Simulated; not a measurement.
# Cl6K2Zn2, a composed functional: a self-consistent calculation at fixed positions

Program: an electronic-structure code (development build), plane waves with its own PAW datasets. The cell is a known structure type with other elements put in, then strained and with its atoms displaced. It was generated, and needn't be a real material.

## Input

Lengths are in Å, energies in eV and positions fractional. Keys for the starting density, mixing and convergence are left out.

```yaml
crystal:
  lattice:
    - [0.096504, 7.073959, -0.211752]
    - [7.074896, 0.096504, 0.066665]
    - [3.535745, 3.743907, -5.182538]
  atoms:
    - { symbol: Cl, position: [0.213333, 0.176433, 0.024257] }
    - { symbol: Cl, position: [0.230826, 0.794969, 0.969372] }
    - { symbol: Cl, position: [0.777147, 0.80372, 0.971562] }
    - { symbol: Cl, position: [0.771523, 0.209497, 0.029139] }
    - { symbol: K, position: [0.752163, 0.237337, 0.49162] }
    - { symbol: K, position: [0.247798, 0.78466, 0.500625] }
    - { symbol: Zn, position: [0.495781, 0.497591, 0.011234] }
    - { symbol: Zn, position: [0.023744, 0.999375, 0.017507] }
    - { symbol: Cl, position: [0.296108, 0.27483, 0.409651] }
    - { symbol: Cl, position: [0.699555, 0.678648, 0.600116] }
kpoints:
  mp_grid: { grid: [3, 3, 4], shift: [0.5, 0.5, 0.5] }
magnetization:
  spin_polarized: false
scf:
  occupations: { method: fermi_dirac, width: 0.0326 }
  lower_state_search: "off"
hamiltonian:
  pseudopotentials: { kind: paw }
  xc: { exchange: r2scan, correlation: pbesol }
basis:
  ecutwfc: 500
```

## Result

- Free energy: -16287.0976 eV per cell, -1628.7098 eV per atom (its zero depends on the PAW datasets)
- Energy extrapolated to zero smearing: -16287.0976 eV per cell
- Valence electrons: 84
- k-points at the start of the run: 18
- Spin: not polarised

Electrons near each atom are the smooth valence density's integral over a sphere (radii in Å: Cl 1.28, K 1.40, Zn 1.40). The spheres may overlap, only waves up to 11 Å⁻¹ are summed, and the values aren't ionic charges.

| Atom | Electrons |
|---|---|
| Cl 1 | 6.57 |
| Cl 2 | 6.42 |
| Cl 3 | 6.27 |
| Cl 4 | 6.31 |
| K 5 | 7.78 |
| K 6 | 7.80 |
| Zn 7 | 11.49 |
| Zn 8 | 12.16 |
| Cl 9 | 6.38 |
| Cl 10 | 6.33 |

Long-wave Fourier components of the smooth valence density, as its integral over the cell times exp(-iG·r), in electrons:

| h k l | d, Å | Re | Im |
|---|---|---|---|
| 1 0 1 | 5.981 | 0.54 | -2.07 |
| 0 1 0 | 5.869 | 6.52 | -0.53 |
| 0 1 1 | 5.758 | -2.35 | -0.61 |
| 1 0 0 | 5.647 | 0.45 | -1.73 |
| 0 0 1 | 5.102 | 19.4 | -1.69 |
| 1 1 1 | 5.069 | 18.4 | -2.09 |
| 1 -1 0 | 4.928 | 18.1 | -4.24 |
| 1 -1 1 | 3.650 | 23.1 | -0.90 |
| 1 1 2 | 3.650 | 21.8 | -6.33 |
| 1 1 0 | 3.544 | 23.7 | -3.74 |
| 0 2 1 | 3.536 | 21.9 | -1.11 |
| 2 0 1 | 3.531 | 21.0 | -4.06 |
| 1 -1 -1 | 3.448 | 22.1 | 1.13 |
| 1 0 2 | 3.141 | 7.79 | -2.51 |

This state isn't known to be the ground state.
